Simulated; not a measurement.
# CdAgCs2Cl6, revPBE: a self-consistent calculation at fixed positions

Program: an electronic-structure code (development build), plane waves with its own PAW datasets. The cell is a known structure type with other elements put in, at an estimated volume. It was generated, and needn't be a real material.

## Input

Lengths are in Å, energies in eV and positions fractional. Keys for the starting density, mixing and convergence are left out.

```yaml
crystal:
  lattice:
    - [0.0, 5.299803, 5.299803]
    - [5.299803, 0.0, 5.299803]
    - [5.299803, 5.299803, 0.0]
  atoms:
    - { symbol: Cd, position: [0.0, 0.0, 0.0] }
    - { symbol: Ag, position: [0.5, 0.5, 0.5] }
    - { symbol: Cs, position: [0.75, 0.75, 0.75] }
    - { symbol: Cs, position: [0.25, 0.25, 0.25] }
    - { symbol: Cl, position: [0.7522, 0.7522, 0.2478] }
    - { symbol: Cl, position: [0.2478, 0.2478, 0.7522] }
    - { symbol: Cl, position: [0.2478, 0.7522, 0.7522] }
    - { symbol: Cl, position: [0.7522, 0.2478, 0.2478] }
    - { symbol: Cl, position: [0.7522, 0.2478, 0.7522] }
    - { symbol: Cl, position: [0.2478, 0.7522, 0.2478] }
kpoints:
  mp_grid: { grid: [3, 3, 3], shift: [0.0, 0.0, 0.0] }
magnetization:
  spin_polarized: false
scf:
  occupations: { method: fermi_dirac }
  lower_state_search: "off"
hamiltonian:
  pseudopotentials: { kind: paw }
  xc: revpbe
basis:
  ecutwfc: 420
```

## Result

- Free energy: -33717.5345 eV per cell, -3371.7535 eV per atom (its zero depends on the PAW datasets)
- Energy extrapolated to zero smearing: -33717.4745 eV per cell
- Valence electrons: 99
- k-points at the start of the run: 4
- Spin: not polarised

Electrons near each atom are the smooth valence density's integral over a sphere (radii in Å: Cd 1.40, Ag 1.40, Cs 1.40, Cl 1.28). The spheres may overlap, only waves up to 11 Å⁻¹ are summed, and the values aren't ionic charges.

| Atom | Electrons |
|---|---|
| Cd 1 | 18.58 |
| Ag 2 | 17.79 |
| Cs 3 | 6.70 |
| Cs 4 | 6.70 |
| Cl 5 | 6.20 |
| Cl 6 | 6.20 |
| Cl 7 | 6.20 |
| Cl 8 | 6.20 |
| Cl 9 | 6.20 |
| Cl 10 | 6.20 |

Long-wave Fourier components of the smooth valence density, as its integral over the cell times exp(-iG·r), in electrons:

| h k l | d, Å | Re | Im |
|---|---|---|---|
| 0 1 0 | 6.120 | 1.36 | 0.00 |
| 1 0 0 | 6.120 | 1.36 | 0.00 |
| 1 1 1 | 6.120 | 1.36 | 0.00 |
| 0 0 1 | 6.120 | 1.36 | 0.00 |
| 0 1 1 | 5.300 | 32.7 | 0.00 |
| 1 0 1 | 5.300 | 32.7 | 0.00 |
| 1 1 0 | 5.300 | 32.7 | 0.00 |
| 1 -1 0 | 3.748 | 28.9 | 0.00 |
| 1 2 1 | 3.748 | 28.9 | 0.00 |
| 2 1 1 | 3.748 | 28.9 | 0.00 |
| 0 1 -1 | 3.748 | 28.9 | 0.00 |
| 1 0 -1 | 3.748 | 28.9 | 0.00 |
| 1 1 2 | 3.748 | 28.9 | 0.00 |
| 0 2 1 | 3.196 | 0.70 | 0.00 |

This state isn't known to be the ground state.
